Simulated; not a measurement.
# Se8Zn2Sc4, LDA: a self-consistent calculation at fixed positions

Program: an electronic-structure code (development build), plane waves with its own PAW datasets. The cell is a known structure type with other elements put in, at an estimated volume. It was generated, and needn't be a real material.

## Input

Lengths are in Å, energies in eV and positions fractional. Keys for the starting density, mixing and convergence are left out.

```yaml
crystal:
  lattice:
    - [0.0, 5.583765, 5.583765]
    - [5.583765, 0.0, 5.583765]
    - [5.583765, 5.583765, 0.0]
  atoms:
    - { symbol: Se, position: [0.383, 0.383, 0.383] }
    - { symbol: Se, position: [0.399, 0.867, 0.867] }
    - { symbol: Se, position: [0.383, 0.383, 0.851] }
    - { symbol: Se, position: [0.867, 0.399, 0.867] }
    - { symbol: Se, position: [0.851, 0.383, 0.383] }
    - { symbol: Se, position: [0.867, 0.867, 0.867] }
    - { symbol: Se, position: [0.383, 0.851, 0.383] }
    - { symbol: Se, position: [0.867, 0.867, 0.399] }
    - { symbol: Zn, position: [0.0, 0.0, 0.0] }
    - { symbol: Zn, position: [0.25, 0.25, 0.25] }
    - { symbol: Sc, position: [0.625, 0.625, 0.625] }
    - { symbol: Sc, position: [0.125, 0.625, 0.625] }
    - { symbol: Sc, position: [0.625, 0.625, 0.125] }
    - { symbol: Sc, position: [0.625, 0.125, 0.625] }
kpoints:
  mp_grid: { grid: [3, 3, 3], shift: [0.0, 0.0, 0.0] }
magnetization:
  spin_polarized: false
scf:
  occupations: { method: fermi_dirac }
  lower_state_search: "off"
hamiltonian:
  pseudopotentials: { kind: paw }
  xc: lda
basis:
  ecutwfc: 420
```

## Result

- Free energy: -57933.6515 eV per cell, -4138.1180 eV per atom (its zero depends on the PAW datasets)
- Energy extrapolated to zero smearing: -57933.6394 eV per cell
- Valence electrons: 196
- k-points at the start of the run: 4
- Spin: not polarised

Electrons near each atom are the smooth valence density's integral over a sphere (radii in Å: Se 1.40, Zn 1.40, Sc 1.40). The spheres may overlap, only waves up to 11 Å⁻¹ are summed, and the values aren't ionic charges.

| Atom | Electrons |
|---|---|
| Se 1 | 15.09 |
| Se 2 | 15.09 |
| Se 3 | 15.09 |
| Se 4 | 15.09 |
| Se 5 | 15.09 |
| Se 6 | 15.09 |
| Se 7 | 15.09 |
| Se 8 | 15.09 |
| Zn 9 | 11.08 |
| Zn 10 | 11.08 |
| Sc 11 | 9.53 |
| Sc 12 | 9.53 |
| Sc 13 | 9.53 |
| Sc 14 | 9.53 |

Long-wave Fourier components of the smooth valence density, as its integral over the cell times exp(-iG·r), in electrons:

| h k l | d, Å | Re | Im |
|---|---|---|---|
| 0 0 1 | 6.448 | -8.62 | 8.62 |
| 0 1 0 | 6.448 | -8.62 | 8.62 |
| 1 0 0 | 6.448 | -8.62 | 8.62 |
| 1 1 1 | 6.448 | -8.62 | -8.62 |
| 1 2 1 | 3.948 | 19.9 | 0.00 |
| 2 1 1 | 3.948 | 19.9 | 0.00 |
| 0 1 -1 | 3.948 | 19.9 | 0.00 |
| 1 0 -1 | 3.948 | 19.9 | 0.00 |
| 1 1 2 | 3.948 | 19.9 | 0.00 |
| 1 -1 0 | 3.948 | 19.9 | 0.00 |
| 0 1 2 | 3.367 | 16.9 | 16.9 |
| 0 2 1 | 3.367 | 16.9 | 16.9 |
| 1 0 2 | 3.367 | 16.9 | 16.9 |
| 1 1 -1 | 3.367 | 16.9 | -16.9 |

This state isn't known to be the ground state.
